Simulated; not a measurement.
# Pd4Bi4, PBE: a self-consistent calculation at fixed positions

Program: an electronic-structure code (development build), plane waves with its own PAW datasets. The cell is a known structure type with other elements put in, at an estimated volume. It was generated, and needn't be a real material.

## Input

Lengths are in Å, energies in eV and positions fractional. Keys for the starting density, mixing and convergence are left out.

```yaml
crystal:
  lattice:
    - [6.753449, 0.0, 0.0]
    - [0.0, 6.089496, 0.0]
    - [0.0, 0.0, 3.979115]
  atoms:
    - { symbol: Pd, position: [0.25, 0.0, 0.25] }
    - { symbol: Pd, position: [0.75, 0.0, 0.75] }
    - { symbol: Pd, position: [0.75, 0.5, 0.75] }
    - { symbol: Pd, position: [0.25, 0.5, 0.25] }
    - { symbol: Bi, position: [0.6, 0.25, 0.25] }
    - { symbol: Bi, position: [0.4, 0.75, 0.75] }
    - { symbol: Bi, position: [0.1, 0.25, 0.75] }
    - { symbol: Bi, position: [0.9, 0.75, 0.25] }
kpoints:
  mp_grid: { grid: [3, 3, 5], shift: [0.0, 0.5, 0.0] }
magnetization:
  spin_polarized: false
scf:
  occupations: { method: fermi_dirac }
  lower_state_search: "off"
hamiltonian:
  pseudopotentials: { kind: paw }
  xc: pbe
basis:
  ecutwfc: 420
```

## Result

- Free energy: -77478.7158 eV per cell, -9684.8395 eV per atom (its zero depends on the PAW datasets)
- Energy extrapolated to zero smearing: -77478.6784 eV per cell
- Valence electrons: 132
- k-points at the start of the run: 12
- Spin: not polarised

Electrons near each atom are the smooth valence density's integral over a sphere (radii in Å: Pd 1.40, Bi 1.40). The spheres may overlap, only waves up to 11 Å⁻¹ are summed, and the values aren't ionic charges.

| Atom | Electrons |
|---|---|
| Pd 1 | 17.52 |
| Pd 2 | 17.52 |
| Pd 3 | 17.52 |
| Pd 4 | 17.52 |
| Bi 5 | 13.00 |
| Bi 6 | 13.00 |
| Bi 7 | 13.00 |
| Bi 8 | 13.00 |

Long-wave Fourier components of the smooth valence density, as its integral over the cell times exp(-iG·r), in electrons:

| h k l | d, Å | Re | Im |
|---|---|---|---|
| 1 0 1 | 3.428 | -30.2 | 0.00 |
| 1 0 -1 | 3.428 | 30.2 | 0.00 |
| 2 0 0 | 3.377 | -39.8 | 0.00 |
| 0 2 0 | 3.045 | 15.3 | 0.00 |
| 1 1 1 | 2.987 | 25.4 | 0.00 |
| 1 1 -1 | 2.987 | -25.4 | 0.00 |
| 1 -1 1 | 2.987 | -25.4 | 0.00 |
| 1 -1 -1 | 2.987 | 25.4 | 0.00 |
| 2 1 0 | 2.953 | -29.4 | 0.00 |
| 2 -1 0 | 2.953 | 29.4 | 0.00 |
| 1 2 1 | 2.276 | -48.1 | 0.00 |
| 1 2 -1 | 2.276 | 48.1 | 0.00 |
| 1 -2 1 | 2.276 | -48.1 | 0.00 |
| 1 -2 -1 | 2.276 | 48.1 | 0.00 |

This state isn't known to be the ground state.
